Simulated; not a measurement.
# Ba2O6BiIr, PBE: a self-consistent calculation at fixed positions

Program: an electronic-structure code (development build), plane waves with its own PAW datasets. The cell is a known structure type with other elements put in, then strained and with its atoms displaced. It was generated, and needn't be a real material.

## Input

Lengths are in Å, energies in eV and positions fractional. Keys for the starting density, mixing and convergence are left out.

```yaml
crystal:
  lattice:
    - [0.043203, 4.292061, 4.347574]
    - [4.31809, 0.000206, 4.390571]
    - [4.280078, 4.297046, 0.038218]
  atoms:
    - { symbol: Ba, position: [0.274014, 0.230397, 0.224544] }
    - { symbol: Ba, position: [0.745082, 0.742762, 0.788571] }
    - { symbol: O, position: [0.737119, 0.248356, 0.263983] }
    - { symbol: O, position: [0.240954, 0.7417, 0.252595] }
    - { symbol: O, position: [0.251103, 0.797926, 0.741211] }
    - { symbol: O, position: [0.79059, 0.200357, 0.773014] }
    - { symbol: O, position: [0.254119, 0.226118, 0.758673] }
    - { symbol: O, position: [0.824315, 0.731855, 0.222533] }
    - { symbol: Bi, position: [0.48925, 0.509402, 0.515558] }
    - { symbol: Ir, position: [0.007157, 0.984842, 0.02768] }
kpoints:
  mp_grid: { grid: [4, 4, 4], shift: [0.0, 0.0, 0.0] }
magnetization:
  spin_polarized: false
scf:
  occupations: { method: fermi_dirac }
  lower_state_search: "off"
hamiltonian:
  pseudopotentials: { kind: paw }
  xc: pbe
basis:
  ecutwfc: 420
```

## Result

- Free energy: -39636.8875 eV per cell, -3963.6887 eV per atom (its zero depends on the PAW datasets)
- Energy extrapolated to zero smearing: -39636.7516 eV per cell
- Valence electrons: 88
- k-points at the start of the run: 36
- Spin: not polarised

Electrons near each atom are the smooth valence density's integral over a sphere (radii in Å: Ba 1.40, O 0.95, Bi 1.40, Ir 1.40). The spheres may overlap, only waves up to 11 Å⁻¹ are summed, and the values aren't ionic charges.

| Atom | Electrons |
|---|---|
| Ba 1 | 7.34 |
| Ba 2 | 7.33 |
| O 3 | 5.60 |
| O 4 | 5.67 |
| O 5 | 5.63 |
| O 6 | 5.59 |
| O 7 | 5.59 |
| O 8 | 5.65 |
| Bi 9 | 12.80 |
| Ir 10 | 16.24 |

Long-wave Fourier components of the smooth valence density, as its integral over the cell times exp(-iG·r), in electrons:

| h k l | d, Å | Re | Im |
|---|---|---|---|
| 1 1 1 | 5.004 | 3.97 | -0.87 |
| 0 1 0 | 5.004 | 5.94 | 1.95 |
| 0 0 1 | 4.946 | 5.71 | -1.24 |
| 1 0 0 | 4.938 | 4.57 | -2.05 |
| 1 1 0 | 4.349 | 22.5 | 1.36 |
| 1 0 1 | 4.294 | 22.4 | -1.82 |
| 0 1 1 | 4.277 | 22.4 | 1.69 |
| 1 2 1 | 3.079 | 16.3 | 2.29 |
| 0 1 -1 | 3.058 | 15.6 | -0.33 |
| 2 1 1 | 3.054 | 16.6 | 0.22 |
| 1 1 2 | 3.032 | 14.8 | -2.79 |
| 1 -1 0 | 3.029 | 15.4 | -3.85 |
| 1 0 -1 | 3.021 | 16.0 | 4.40 |
| 1 2 0 | 2.630 | 3.22 | 1.13 |

This state isn't known to be the ground state.
